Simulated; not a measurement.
# SrGe2Cd2, HSE06 with spin-orbit coupling: a self-consistent calculation at fixed positions

Program: an electronic-structure code (development build), plane waves with its own PAW datasets. The cell is strained, with displaced atoms. It was generated, and needn't be a real material.

## Input

Lengths are in Å, energies in eV and positions fractional. Keys for the starting density, mixing and convergence are left out.

```yaml
crystal:
  lattice:
    - [0.080242, 4.496235, 0.052806]
    - [4.520626, 0.080242, 0.052435]
    - [2.233567, 2.220899, -5.825893]
  atoms:
    - { symbol: Sr, position: [0.966335, 0.016879, 0.986788] }
    - { symbol: Ge, position: [0.414662, 0.424023, 0.203243] }
    - { symbol: Ge, position: [0.62253, 0.604325, 0.804701] }
    - { symbol: Cd, position: [0.765318, 0.244393, 0.513938] }
    - { symbol: Cd, position: [0.266248, 0.708796, 0.528629] }
kpoints:
  mp_grid: { grid: [3, 3, 2], shift: [0, 0, 0] }
magnetization:
  noncollinear: true
  spin_orbit: true
scf:
  occupations: { method: fermi_dirac, width: 0.069 }
hamiltonian:
  pseudopotentials: { kind: paw_fr }
  xc: hse06
basis:
  ecutwfc: 420
```

## Result

The hybrid ran on the mesh above. Its free energy and density were then corrected to a 4×4×3 mesh, by adding the change that a PBE run showed between the two meshes.

- Free energy: -28651.9284 eV per cell, -5730.3857 eV per atom (its zero depends on the PAW datasets)
- Valence electrons: 78
- k-points at the start of the run: 10
- Spin: spinor wavefunctions, with every site's spin moment under 0.01 μB

Electrons near each atom are the smooth valence density's integral over a sphere (radii in Å: Sr 1.40, Ge 1.40, Cd 1.40). The spheres may overlap, only waves up to 11 Å⁻¹ are summed, and the values aren't ionic charges.

| Atom | Electrons |
|---|---|
| Sr 1 | 8.03 |
| Ge 2 | 12.95 |
| Ge 3 | 13.03 |
| Cd 4 | 18.73 |
| Cd 5 | 18.77 |

Long-wave Fourier components of the smooth valence density, as its integral over the cell times exp(-iG·r), in electrons:

| h k l | d, Å | Re | Im |
|---|---|---|---|
| 0 0 1 | 5.876 | -19.6 | 5.16 |
| 0 1 0 | 4.249 | -16.4 | 0.49 |
| 1 0 0 | 4.229 | -11.9 | 3.48 |
| 0 1 1 | 4.186 | -9.03 | 1.88 |
| 1 0 1 | 4.166 | -11.0 | 4.16 |
| 1 1 1 | 3.243 | -3.59 | -1.24 |
| 1 -1 0 | 3.131 | -2.45 | 7.66 |
| 0 1 -1 | 2.993 | 13.3 | 0.02 |
| 1 0 -1 | 2.986 | 9.74 | -0.04 |
| 0 0 2 | 2.938 | 14.4 | -5.49 |
| 0 1 2 | 2.928 | 10.7 | -0.63 |
| 1 0 2 | 2.920 | 7.00 | 1.67 |
| 1 1 0 | 2.879 | 36.7 | 0.36 |
| 1 1 2 | 2.801 | 34.2 | -5.78 |

This state isn't known to be the ground state.
